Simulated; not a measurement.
# Si6Ti2Y2Bi2, r2SCAN: a self-consistent calculation at fixed positions

Program: an electronic-structure code (development build), plane waves with its own PAW datasets. The cell is a stack of two films. It was generated, and needn't be a real material.

## Input

Lengths are in Å, energies in eV and positions fractional. Keys for the starting density, mixing and convergence are left out.

```yaml
crystal:
  lattice:
    - [3.886674, 0.01532, 0.013964]
    - [0.0159, 4.117171, 0.022876]
    - [0.052437, 0.082769, 14.807741]
  atoms:
    - { symbol: Si, position: [0.641379, 0.461699, 0.101935] }
    - { symbol: Si, position: [0.621558, 0.502829, 0.388004] }
    - { symbol: Ti, position: [0.082017, 0.457376, 0.254513] }
    - { symbol: Ti, position: [0.612322, 0.968374, 0.232999] }
    - { symbol: "Y", position: [0.094414, 0.027361, 0.418862] }
    - { symbol: "Y", position: [0.123333, 0.002385, 0.080417] }
    - { symbol: Si, position: [0.67609, 0.787441, 0.715791] }
    - { symbol: Si, position: [0.15053, 0.842022, 0.931225] }
    - { symbol: Si, position: [0.664273, 0.779429, 0.559415] }
    - { symbol: Si, position: [0.102253, 0.738643, 0.782132] }
    - { symbol: Bi, position: [0.160786, 0.276905, 0.637927] }
    - { symbol: Bi, position: [0.651501, 0.269831, 0.868302] }
kpoints:
  mp_grid: { grid: [5, 5, 2], shift: [0.0, 0.0, 0.5] }
magnetization:
  spin_polarized: false
scf:
  occupations: { method: fermi_dirac, width: 0.063 }
  lower_state_search: "off"
hamiltonian:
  pseudopotentials: { kind: paw }
  xc: r2scan
basis:
  ecutwfc: 500
```

## Result

- Free energy: -41380.6041 eV per cell, -3448.3837 eV per atom (its zero depends on the PAW datasets)
- Energy extrapolated to zero smearing: -41380.5511 eV per cell
- Valence electrons: 100
- k-points at the start of the run: 25
- Spin: not polarised

Electrons near each atom are the smooth valence density's integral over a sphere (radii in Å: Si 1.40, Ti 1.40, Y 1.40, Bi 1.40). The spheres may overlap, only waves up to 11 Å⁻¹ are summed, and the values aren't ionic charges.

| Atom | Electrons |
|---|---|
| Si 1 | 3.37 |
| Si 2 | 3.41 |
| Ti 3 | 10.84 |
| Ti 4 | 10.83 |
| Y 5 | 9.01 |
| Y 6 | 9.27 |
| Si 7 | 3.95 |
| Si 8 | 3.63 |
| Si 9 | 3.28 |
| Si 10 | 4.01 |
| Bi 11 | 12.87 |
| Bi 12 | 12.89 |

Long-wave Fourier components of the smooth valence density, as its integral over the cell times exp(-iG·r), in electrons:

| h k l | d, Å | Re | Im |
|---|---|---|---|
| 0 0 1 | 14.807 | 1.40 | -6.22 |
| 0 0 2 | 7.403 | -14.7 | -1.24 |
| 0 0 3 | 4.936 | -1.23 | 11.8 |
| 0 1 0 | 4.117 | 9.08 | -15.0 |
| 0 1 1 | 3.978 | 10.3 | -5.50 |
| 0 1 -1 | 3.955 | -6.23 | 5.86 |
| 1 0 0 | 3.886 | 9.31 | -4.03 |
| 1 0 1 | 3.766 | -7.43 | 3.44 |
| 1 0 -1 | 3.753 | -5.19 | 11.3 |
| 0 0 4 | 3.702 | -9.24 | 3.59 |
| 0 1 2 | 3.615 | 8.03 | -0.47 |
| 0 1 -2 | 3.581 | 5.74 | 2.93 |
| 1 0 2 | 3.451 | -8.85 | -10.2 |
| 1 0 -2 | 3.431 | 14.0 | 1.53 |

This state isn't known to be the ground state.
